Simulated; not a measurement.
# In4Sb4Hg, a composed functional: a self-consistent calculation at fixed positions

Program: an electronic-structure code (development build), plane waves with its own PAW datasets. The cell is a crystal's, with a point defect. It was generated, and needn't be a real material.

## Input

Lengths are in Å, energies in eV and positions fractional. Keys for the starting density, mixing and convergence are left out.

```yaml
crystal:
  lattice:
    - [-6.568944, -0.002106, 0.011942]
    - [-0.011942, 0.030775, 6.534897]
    - [3.280607, 6.561407, 3.292252]
  atoms:
    - { symbol: In, position: [0.023506, 0.970753, 0.043186] }
    - { symbol: In, position: [0.516815, 0.494122, 0.007631] }
    - { symbol: In, position: [0.730873, 0.708323, 0.512437] }
    - { symbol: In, position: [0.258946, 0.24997, 0.474329] }
    - { symbol: Sb, position: [0.870621, 0.132828, 0.249481] }
    - { symbol: Sb, position: [0.376434, 0.63587, 0.23882] }
    - { symbol: Sb, position: [0.600343, 0.862124, 0.762314] }
    - { symbol: Sb, position: [0.106616, 0.353366, 0.757705] }
    - { symbol: Hg, position: [0.258379, 0.720217, 0.512027] }
kpoints:
  mp_grid: { grid: [3, 3, 3], shift: [0.0, 0.0, 0.0] }
magnetization:
  spin_polarized: false
scf:
  occupations: { method: fermi_dirac }
  lower_state_search: "off"
hamiltonian:
  pseudopotentials: { kind: paw }
  xc: { exchange: { rpbe: 0.16, rpw86: 0.84 }, correlation: lyp }
basis:
  ecutwfc: 420
```

## Result

- Free energy: -62509.4210 eV per cell, -6945.4912 eV per atom (its zero depends on the PAW datasets)
- Energy extrapolated to zero smearing: -62509.4013 eV per cell
- Valence electrons: 132
- k-points at the start of the run: 14
- Spin: not polarised

Electrons near each atom are the smooth valence density's integral over a sphere (radii in Å: In 1.40, Sb 1.40, Hg 1.40). The spheres may overlap, only waves up to 11 Å⁻¹ are summed, and the values aren't ionic charges.

| Atom | Electrons |
|---|---|
| In 1 | 11.60 |
| In 2 | 11.62 |
| In 3 | 11.54 |
| In 4 | 11.54 |
| Sb 5 | 13.24 |
| Sb 6 | 13.35 |
| Sb 7 | 13.26 |
| Sb 8 | 13.18 |
| Hg 9 | 18.78 |

Long-wave Fourier components of the smooth valence density, as its integral over the cell times exp(-iG·r), in electrons:

| h k l | d, Å | Re | Im |
|---|---|---|---|
| 0 0 1 | 6.545 | -15.5 | -3.11 |
| 1 0 -1 | 5.873 | 2.34 | 18.9 |
| 1 0 0 | 5.870 | -3.48 | -18.0 |
| 0 1 1 | 5.869 | 2.41 | -16.9 |
| 0 1 0 | 5.825 | -5.48 | 18.0 |
| 1 1 0 | 4.641 | 17.4 | -8.09 |
| 1 -1 -1 | 4.624 | 16.0 | -0.04 |
| 1 1 1 | 3.797 | 24.1 | -42.3 |
| 1 -1 -2 | 3.789 | 23.6 | -42.2 |
| 1 1 -1 | 3.775 | 15.4 | 42.6 |
| 1 -1 0 | 3.764 | 19.0 | 39.6 |
| 0 1 2 | 3.644 | 0.77 | 13.9 |
| 1 0 -2 | 3.636 | -3.23 | -11.0 |
| 1 0 1 | 3.633 | 0.49 | 11.7 |

This state isn't known to be the ground state.
